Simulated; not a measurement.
# CdO2, a composed functional: a self-consistent calculation at fixed positions

Program: an electronic-structure code (development build), plane waves with its own PAW datasets. The cell is a known structure type with other elements put in, at an estimated volume. It was generated, and needn't be a real material.

## Input

Lengths are in Å, energies in eV and positions fractional. Keys for the starting density, mixing and convergence are left out.

```yaml
crystal:
  lattice:
    - [1.505377, 2.607388, 0.0]
    - [-1.505377, 2.607388, 0.0]
    - [0.0, 0.0, 4.865871]
  atoms:
    - { symbol: Cd, position: [0.0, 0.0, 0.0] }
    - { symbol: O, position: [0.3333, 0.3334, 0.2492] }
    - { symbol: O, position: [0.6667, 0.6666, 0.7508] }
kpoints:
  mp_grid: { grid: [7, 7, 4], shift: [0.0, 0.0, 0.0] }
magnetization:
  spin_polarized: false
scf:
  occupations: { method: fermi_dirac }
  lower_state_search: "off"
hamiltonian:
  pseudopotentials: { kind: paw }
  xc: { exchange: { b88: 0.33, slater: 0.67 }, correlation: lyp }
basis:
  ecutwfc: 420
```

## Result

- Free energy: -9233.8656 eV per cell, -3077.9552 eV per atom (its zero depends on the PAW datasets)
- Energy extrapolated to zero smearing: -9233.7865 eV per cell
- Valence electrons: 32
- k-points at the start of the run: 60
- Spin: not polarised

Electrons near each atom are the smooth valence density's integral over a sphere (radii in Å: Cd 1.40, O 0.95). The spheres may overlap, only waves up to 11 Å⁻¹ are summed, and the values aren't ionic charges.

| Atom | Electrons |
|---|---|
| Cd 1 | 19.28 |
| O 2 | 5.44 |
| O 3 | 5.44 |

Long-wave Fourier components of the smooth valence density, as its integral over the cell times exp(-iG·r), in electrons:

| h k l | d, Å | Re | Im |
|---|---|---|---|
| 0 0 1 | 4.866 | 16.7 | 0.00 |
| 0 1 0 | 2.607 | 8.13 | 0.00 |
| 1 0 0 | 2.607 | 8.13 | 0.00 |
| 1 1 0 | 2.607 | 8.13 | 0.00 |
| 0 0 2 | 2.433 | 4.09 | 0.00 |
| 0 1 1 | 2.298 | 4.74 | 0.00 |
| 0 1 -1 | 2.298 | 16.8 | 0.00 |
| 1 0 1 | 2.298 | 4.74 | 0.00 |
| 1 0 -1 | 2.298 | 16.8 | 0.00 |
| 1 1 1 | 2.298 | 16.8 | 0.00 |
| 1 1 -1 | 2.298 | 4.74 | 0.00 |
| 0 1 2 | 1.779 | 10.2 | 0.00 |
| 0 1 -2 | 1.779 | 10.4 | 0.00 |
| 1 0 2 | 1.779 | 10.2 | 0.00 |

This state isn't known to be the ground state.
